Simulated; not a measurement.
# O7SrAl2B2, PBE: a self-consistent calculation at fixed positions

Program: an electronic-structure code (development build), plane waves with its own PAW datasets. The cell is disordered. It was generated, and needn't be a real material.

## Input

Lengths are in Å, energies in eV and positions fractional. Keys for the starting density, mixing and convergence are left out.

```yaml
crystal:
  lattice:
    - [4.888961, 1.634414, -0.291338]
    - [-0.635488, 5.835636, -0.150725]
    - [-0.926444, 0.970157, 5.929844]
  atoms:
    - { symbol: O, position: [0.244641, 0.765925, 0.181232] }
    - { symbol: O, position: [0.116614, 0.866655, 0.607547] }
    - { symbol: O, position: [0.98121, 0.048255, 0.978833] }
    - { symbol: O, position: [0.895205, 0.728474, 0.019177] }
    - { symbol: O, position: [0.57283, 0.609821, 0.80756] }
    - { symbol: O, position: [0.865189, 0.83487, 0.337071] }
    - { symbol: O, position: [0.454317, 0.767559, 0.484013] }
    - { symbol: Sr, position: [0.598019, 0.217865, 0.539878] }
    - { symbol: Al, position: [0.492631, 0.038343, 0.047519] }
    - { symbol: Al, position: [0.089551, 0.435316, 0.814598] }
    - { symbol: B, position: [0.786937, 0.352663, 0.094684] }
    - { symbol: B, position: [0.011301, 0.469323, 0.38697] }
kpoints:
  mp_grid: { grid: [4, 3, 3], shift: [0.5, 0.0, 0.5] }
magnetization:
  spin_polarized: false
scf:
  occupations: { method: fermi_dirac }
  lower_state_search: "off"
hamiltonian:
  pseudopotentials: { kind: paw }
  xc: pbe
basis:
  ecutwfc: 420
```

## Result

- Free energy: -8877.4714 eV per cell, -739.7893 eV per atom (its zero depends on the PAW datasets)
- Energy extrapolated to zero smearing: -8877.3620 eV per cell
- Valence electrons: 64
- k-points at the start of the run: 18
- Spin: not polarised

Electrons near each atom are the smooth valence density's integral over a sphere (radii in Å: O 0.95, Sr 1.40, Al 1.40, B 1.15). The spheres may overlap, only waves up to 11 Å⁻¹ are summed, and the values aren't ionic charges.

| Atom | Electrons |
|---|---|
| O 1 | 5.26 |
| O 2 | 5.22 |
| O 3 | 5.34 |
| O 4 | 5.30 |
| O 5 | 5.31 |
| O 6 | 5.30 |
| O 7 | 5.22 |
| Sr 8 | 7.96 |
| Al 9 | 1.62 |
| Al 10 | 1.61 |
| B 11 | 2.13 |
| B 12 | 2.09 |

Long-wave Fourier components of the smooth valence density, as its integral over the cell times exp(-iG·r), in electrons:

| h k l | d, Å | Re | Im |
|---|---|---|---|
| 0 0 1 | 5.904 | -2.25 | -1.34 |
| 0 1 0 | 5.634 | 5.85 | 16.3 |
| 1 0 0 | 4.955 | 3.98 | 4.95 |
| 0 1 1 | 4.524 | 3.45 | -1.69 |
| 1 1 0 | 4.266 | 12.9 | 2.45 |
| 1 0 -1 | 4.203 | 11.3 | 8.03 |
| 0 1 -1 | 3.740 | -6.51 | 3.34 |
| 1 1 -1 | 3.489 | -6.05 | -5.88 |
| 1 0 1 | 3.487 | 9.20 | -3.20 |
| 1 1 1 | 3.428 | 4.48 | 0.40 |
| 1 -1 0 | 3.342 | 2.11 | -6.16 |
| 1 -1 -1 | 3.260 | 7.79 | -5.12 |
| 0 0 2 | 2.952 | 10.0 | -1.81 |
| 0 1 2 | 2.844 | 5.42 | -5.95 |

This state isn't known to be the ground state.
